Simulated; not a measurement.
# N4O4S6, a composed functional: a self-consistent calculation at fixed positions

Program: an electronic-structure code (development build), plane waves with its own PAW datasets. The cell matches entry 7221393 of the Crystallography Open Database, at 0.971 times its volume per atom.

## Input

Lengths are in Å, energies in eV and positions fractional. Keys for the starting density, mixing and convergence are left out.

```yaml
crystal:
  lattice:
    - [-6.773882, 0.0, 0.0]
    - [0.0, -4.515921, 0.0]
    - [-0.996909, 2.257961, 8.119181]
  atoms:
    - { symbol: "N", position: [0.879, 0.216, 0.326] }
    - { symbol: "N", position: [0.621, 0.89, 0.674] }
    - { symbol: "N", position: [0.121, 0.784, 0.674] }
    - { symbol: "N", position: [0.379, 0.11, 0.326] }
    - { symbol: O, position: [0.8129, 0.6923, 0.1354] }
    - { symbol: O, position: [0.6871, 0.5569, 0.8646] }
    - { symbol: O, position: [0.1871, 0.3077, 0.8646] }
    - { symbol: O, position: [0.3129, 0.4431, 0.1354] }
    - { symbol: S, position: [0.75, 0.8719, 0.0] }
    - { symbol: S, position: [0.25, 0.1281, 0.0] }
    - { symbol: S, position: [0.8678, 0.8802, 0.3066] }
    - { symbol: S, position: [0.6322, 0.5736, 0.6934] }
    - { symbol: S, position: [0.1322, 0.1198, 0.6934] }
    - { symbol: S, position: [0.3678, 0.4264, 0.3066] }
kpoints:
  mp_grid: { grid: [3, 4, 3], shift: [0.0, 0.5, 0.5] }
magnetization:
  spin_polarized: false
scf:
  occupations: { method: fermi_dirac }
  lower_state_search: "off"
hamiltonian:
  pseudopotentials: { kind: paw }
  xc: { exchange: { pbe: 0.64, slater: 0.36 }, correlation: pbe }
basis:
  ecutwfc: 420
```

## Result

- Free energy: -9043.1105 eV per cell, -645.9365 eV per atom (its zero depends on the PAW datasets)
- Energy extrapolated to zero smearing: -9043.1099 eV per cell
- Valence electrons: 80
- k-points at the start of the run: 18
- Spin: not polarised

Electrons near each atom are the smooth valence density's integral over a sphere (radii in Å: N 1.02, O 0.95, S 1.32). The spheres may overlap, only waves up to 11 Å⁻¹ are summed, and the values aren't ionic charges.

| Atom | Electrons |
|---|---|
| N 1 | 4.97 |
| N 2 | 4.97 |
| N 3 | 4.97 |
| N 4 | 4.97 |
| O 5 | 5.92 |
| O 6 | 5.92 |
| O 7 | 5.92 |
| O 8 | 5.92 |
| S 9 | 6.05 |
| S 10 | 6.05 |
| S 11 | 6.91 |
| S 12 | 6.91 |
| S 13 | 6.91 |
| S 14 | 6.91 |

Long-wave Fourier components of the smooth valence density, as its integral over the cell times exp(-iG·r), in electrons:

| h k l | d, Å | Re | Im |
|---|---|---|---|
| 0 0 1 | 8.119 | 9.43 | 0.00 |
| 0 1 0 | 4.351 | -0.82 | 0.00 |
| 0 1 -1 | 4.351 | -0.82 | 0.00 |
| 0 0 2 | 4.060 | -15.4 | 0.00 |
| 1 1 0 | 3.708 | -13.5 | 0.00 |
| 1 -1 1 | 3.708 | 13.5 | 0.00 |
| 1 -1 0 | 3.599 | 24.7 | 0.00 |
| 1 1 -1 | 3.599 | -24.7 | 0.00 |
| 0 1 -2 | 3.468 | -12.0 | 0.00 |
| 0 1 1 | 3.468 | -12.0 | 0.00 |
| 2 0 0 | 3.362 | -18.7 | 0.00 |
| 2 0 1 | 3.249 | 18.9 | 0.00 |
| 1 -1 2 | 3.185 | -3.21 | 0.00 |
| 1 1 1 | 3.185 | 3.21 | 0.00 |

This state isn't known to be the ground state.
